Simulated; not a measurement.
# O10La3Ni2, PBE: a self-consistent calculation at fixed positions

Program: an electronic-structure code (development build), plane waves with its own PAW datasets. The cell is a known structure type with other elements put in, then strained and with its atoms displaced. It was generated, and needn't be a real material.

## Input

Lengths are in Å, energies in eV and positions fractional. Keys for the starting density, mixing and convergence are left out.

```yaml
crystal:
  lattice:
    - [3.779369, 3.752153, 0.001426]
    - [3.79649, -3.76935, 0.028334]
    - [2.906384, 0.015327, -6.152257]
  atoms:
    - { symbol: O, position: [0.673135, 0.677593, 0.52304] }
    - { symbol: O, position: [0.322152, 0.323718, 0.464913] }
    - { symbol: O, position: [0.901329, 0.912147, 0.72585] }
    - { symbol: O, position: [0.097353, 0.093669, 0.281074] }
    - { symbol: La, position: [0.261531, 0.746987, 0.491189] }
    - { symbol: La, position: [0.739147, 0.26113, 0.492569] }
    - { symbol: O, position: [0.406587, 0.882462, 0.781908] }
    - { symbol: O, position: [0.127039, 0.600264, 0.207368] }
    - { symbol: O, position: [0.598938, 0.129234, 0.218771] }
    - { symbol: O, position: [0.878216, 0.399267, 0.789054] }
    - { symbol: La, position: [0.009036, 0.993154, 0.003194] }
    - { symbol: Ni, position: [0.646178, 0.626416, 0.820448] }
    - { symbol: Ni, position: [0.372755, 0.361699, 0.174282] }
    - { symbol: O, position: [0.64007, 0.642788, 0.101732] }
    - { symbol: O, position: [0.361045, 0.345322, 0.903315] }
kpoints:
  mp_grid: { grid: [4, 4, 3], shift: [0.5, 0.5, 0.0] }
magnetization:
  spin_polarized: false
scf:
  occupations: { method: fermi_dirac }
  lower_state_search: "off"
hamiltonian:
  pseudopotentials: { kind: paw }
  xc: pbe
basis:
  ecutwfc: 420
```

## Result

- Free energy: -36105.8767 eV per cell, -2407.0584 eV per atom (its zero depends on the PAW datasets)
- Energy extrapolated to zero smearing: -36105.6451 eV per cell
- Valence electrons: 129
- k-points at the start of the run: 24
- Spin: not polarised

Electrons near each atom are the smooth valence density's integral over a sphere (radii in Å: O 0.95, La 1.40, Ni 1.38). The spheres may overlap, only waves up to 11 Å⁻¹ are summed, and the values aren't ionic charges.

| Atom | Electrons |
|---|---|
| O 1 | 5.64 |
| O 2 | 5.65 |
| O 3 | 5.68 |
| O 4 | 5.72 |
| La 5 | 8.35 |
| La 6 | 8.36 |
| O 7 | 5.59 |
| O 8 | 5.62 |
| O 9 | 5.66 |
| O 10 | 5.63 |
| La 11 | 8.36 |
| Ni 12 | 19.11 |
| Ni 13 | 19.41 |
| O 14 | 5.56 |
| O 15 | 5.56 |

Long-wave Fourier components of the smooth valence density, as its integral over the cell times exp(-iG·r), in electrons:

| h k l | d, Å | Re | Im |
|---|---|---|---|
| 0 0 1 | 6.163 | 7.50 | -1.26 |
| 0 1 0 | 5.088 | -17.8 | -1.14 |
| 1 0 0 | 5.051 | -18.6 | 0.83 |
| 1 0 1 | 4.705 | -28.9 | 1.02 |
| 0 1 1 | 4.702 | -28.7 | -0.75 |
| 1 -1 0 | 3.761 | 33.6 | -3.65 |
| 1 1 1 | 3.748 | 27.2 | -0.56 |
| 0 1 -1 | 3.436 | 16.6 | -0.43 |
| 1 1 0 | 3.431 | 3.89 | -0.34 |
| 1 0 -1 | 3.413 | 18.7 | -1.30 |
| 1 -1 1 | 3.220 | 18.5 | -1.90 |
| 1 -1 -1 | 3.200 | 17.7 | -1.86 |
| 1 0 2 | 3.104 | -3.11 | -0.61 |
| 0 1 2 | 3.094 | -1.63 | 0.51 |

This state isn't known to be the ground state.
